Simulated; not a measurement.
# K4O6Tl4, a composed functional: a self-consistent calculation at fixed positions

Program: an electronic-structure code (development build), plane waves with its own PAW datasets. The cell is a slab in vacuum. It was generated, and needn't be a real material.

## Input

Lengths are in Å, energies in eV and positions fractional. Keys for the starting density, mixing and convergence are left out.

```yaml
crystal:
  lattice:
    - [7.209963, 0.0, 0.0]
    - [2.455343, -6.801064, 0.0]
    - [0.0, 0.0, 21.78978365]
  atoms:
    - { symbol: K, position: [0.064367, 0.121223, 0.39220634] }
    - { symbol: K, position: [0.260173, 0.32983, 0.5304031] }
    - { symbol: K, position: [0.592969, 0.544894, 0.39009107] }
    - { symbol: K, position: [0.841417, 0.791859, 0.54549494] }
    - { symbol: O, position: [0.44314, 0.954594, 0.58192103] }
    - { symbol: O, position: [0.928156, 0.419268, 0.60990893] }
    - { symbol: O, position: [0.309746, 0.328122, 0.40983256] }
    - { symbol: O, position: [0.078317, 0.026429, 0.52013376] }
    - { symbol: O, position: [0.902503, 0.480938, 0.46310823] }
    - { symbol: O, position: [0.228939, 0.627652, 0.59742172] }
    - { symbol: Tl, position: [0.062428, 0.591792, 0.39725695] }
    - { symbol: Tl, position: [0.79994, 0.323906, 0.53093586] }
    - { symbol: Tl, position: [0.341848, 0.81702, 0.52613625] }
    - { symbol: Tl, position: [0.578832, 0.046208, 0.39883946] }
kpoints:
  mp_grid: { grid: [3, 3, 1], shift: [0.0, 0.5, 0.0] }
magnetization:
  spin_polarized: false
scf:
  occupations: { method: fermi_dirac }
  lower_state_search: "off"
hamiltonian:
  pseudopotentials: { kind: paw }
  xc: { exchange: r2scan, correlation: pbe }
efield:
  axis: 3
  dipole_correction: true
basis:
  ecutwfc: 500
```

## Result

- Free energy: -55396.8924 eV per cell, -3956.9209 eV per atom (its zero depends on the PAW datasets)
- Energy extrapolated to zero smearing: -55396.7088 eV per cell
- Valence electrons: 124
- k-points at the start of the run: 5
- Spin: not polarised

Electrons near each atom are the smooth valence density's integral over a sphere (radii in Å: K 1.40, O 0.95, Tl 1.40). The spheres may overlap, only waves up to 11 Å⁻¹ are summed, and the values aren't ionic charges.

| Atom | Electrons |
|---|---|
| K 1 | 7.85 |
| K 2 | 7.89 |
| K 3 | 7.84 |
| K 4 | 7.84 |
| O 5 | 5.58 |
| O 6 | 5.36 |
| O 7 | 5.62 |
| O 8 | 5.60 |
| O 9 | 5.66 |
| O 10 | 5.33 |
| Tl 11 | 11.37 |
| Tl 12 | 11.27 |
| Tl 13 | 11.71 |
| Tl 14 | 11.20 |

Long-wave Fourier components of the smooth valence density, as its integral over the cell times exp(-iG·r), in electrons:

| h k l | d, Å | Re | Im |
|---|---|---|---|
| 0 0 1 | 21.790 | -108 | -11.0 |
| 0 0 2 | 10.895 | 68.0 | 13.6 |
| 0 0 3 | 7.263 | -21.1 | -4.66 |
| 0 1 0 | 6.801 | -9.06 | -3.08 |
| 1 0 0 | 6.782 | 10.7 | -7.98 |
| 0 1 1 | 6.492 | 2.19 | 3.57 |
| 0 1 -1 | 6.492 | 11.8 | 1.85 |
| 1 0 1 | 6.475 | -8.37 | 8.74 |
| 1 0 -1 | 6.475 | -11.1 | 5.34 |
| 1 1 0 | 5.909 | -11.7 | -9.30 |
| 0 1 2 | 5.769 | 6.41 | -4.13 |
| 0 1 -2 | 5.769 | -10.1 | 0.64 |
| 1 0 2 | 5.757 | 4.98 | -6.88 |
| 1 0 -2 | 5.757 | 9.77 | -2.18 |

This state isn't known to be the ground state.
